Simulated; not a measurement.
# Rb2Al2Mo4O16, a composed functional +U: a self-consistent calculation at fixed positions

Program: an electronic-structure code (development build), plane waves with its own PAW datasets. The cell is a known structure type with other elements put in, at an estimated volume. It was generated, and needn't be a real material.

## Input

Lengths are in Å, energies in eV and positions fractional. Keys for the starting density, mixing and convergence are left out.

```yaml
crystal:
  lattice:
    - [2.724478, 4.718938, 0.0]
    - [8.173436, -4.718938, 0.0]
    - [0.0, 0.0, 7.889258]
  atoms:
    - { symbol: Rb, position: [0.0, 0.0, 0.0] }
    - { symbol: Rb, position: [0.5, 0.5, 0.0] }
    - { symbol: Al, position: [0.0, 0.0, 0.5] }
    - { symbol: Al, position: [0.5, 0.5, 0.5] }
    - { symbol: Mo, position: [0.0, 0.3333, 0.70401], spin: 2.0 }
    - { symbol: Mo, position: [0.5, 0.8333, 0.70401], spin: 2.0 }
    - { symbol: Mo, position: [0.0, 0.6667, 0.29599], spin: 2.0 }
    - { symbol: Mo, position: [0.5, 0.1667, 0.29599], spin: 2.0 }
    - { symbol: O, position: [0.0, 0.3333, 0.9182] }
    - { symbol: O, position: [0.5, 0.8333, 0.9182] }
    - { symbol: O, position: [0.0, 0.6667, 0.0818] }
    - { symbol: O, position: [0.5, 0.1667, 0.0818] }
    - { symbol: O, position: [0.23775, 0.92075, 0.6377] }
    - { symbol: O, position: [0.73775, 0.42075, 0.6377] }
    - { symbol: O, position: [0.26225, 0.42075, 0.6377] }
    - { symbol: O, position: [0.76225, 0.92075, 0.6377] }
    - { symbol: O, position: [0.0, 0.1585, 0.6377] }
    - { symbol: O, position: [0.5, 0.6585, 0.6377] }
    - { symbol: O, position: [0.23775, 0.07925, 0.3623] }
    - { symbol: O, position: [0.73775, 0.57925, 0.3623] }
    - { symbol: O, position: [0.26225, 0.57925, 0.3623] }
    - { symbol: O, position: [0.76225, 0.07925, 0.3623] }
    - { symbol: O, position: [0.0, 0.8415, 0.3623] }
    - { symbol: O, position: [0.5, 0.3415, 0.3623] }
kpoints:
  mp_grid: { grid: [4, 2, 3], shift: [0.0, 0.5, 0.0] }
magnetization:
  spin_polarized: true
scf:
  occupations: { method: fermi_dirac }
hamiltonian:
  pseudopotentials: { kind: paw }
  xc: { exchange: { rpw86: 0.13, rpbe: 0.87 }, correlation: pbe }
  hubbard:
    sites: [{ species: Mo, l: d, u_eff: 2.85 }]
    projectors: all-electron-ortho-atomic
basis:
  ecutwfc: 420
```

## Result

- Free energy: -36625.1007 eV per cell, -1526.0459 eV per atom (its zero depends on the PAW datasets)
- Energy extrapolated to zero smearing: -36625.1007 eV per cell
- Valence electrons: 176
- k-points at the start of the run: 9
- Spin: collinear, with every site's spin moment under 0.01 μB

Electrons near each atom are the smooth valence density's integral over a sphere (radii in Å: Rb 1.40, Al 1.40, Mo 1.40, O 0.95). The spheres may overlap, only waves up to 11 Å⁻¹ are summed, and the values aren't ionic charges.

| Atom | Electrons |
|---|---|
| Rb 1 | 7.45 |
| Rb 2 | 7.45 |
| Al 3 | 4.29 |
| Al 4 | 4.29 |
| Mo 5 | 15.02 |
| Mo 6 | 15.02 |
| Mo 7 | 15.02 |
| Mo 8 | 15.02 |
| O 9 | 5.79 |
| O 10 | 5.79 |
| O 11 | 5.79 |
| O 12 | 5.79 |
| O 13 | 5.89 |
| O 14 | 5.89 |
| O 15 | 5.89 |
| O 16 | 5.89 |
| O 17 | 5.89 |
| O 18 | 5.89 |
| O 19 | 5.89 |
| O 20 | 5.89 |
| O 21 | 5.89 |
| O 22 | 5.89 |
| O 23 | 5.89 |
| O 24 | 5.89 |

Long-wave Fourier components of the smooth valence density, as its integral over the cell times exp(-iG·r), in electrons:

| h k l | d, Å | Re | Im |
|---|---|---|---|
| 0 0 1 | 7.889 | -28.0 | 0.00 |
| 1 -1 0 | 4.719 | -1.57 | 0.00 |
| 1 1 0 | 4.719 | -1.57 | 0.00 |
| 0 2 0 | 4.719 | -1.61 | 0.00 |
| 1 1 1 | 4.050 | 49.1 | 0.00 |
| 1 1 -1 | 4.050 | -56.3 | 0.00 |
| 1 -1 1 | 4.050 | -56.3 | 0.00 |
| 1 -1 -1 | 4.050 | 49.1 | 0.00 |
| 0 2 1 | 4.050 | -56.3 | 0.00 |
| 0 2 -1 | 4.050 | 49.0 | 0.00 |
| 0 0 2 | 3.945 | -17.4 | 0.00 |
| 1 -1 2 | 3.026 | 29.9 | 0.00 |
| 1 -1 -2 | 3.026 | 0.61 | 0.00 |
| 1 1 2 | 3.026 | 0.61 | 0.00 |

This state isn't known to be the ground state.
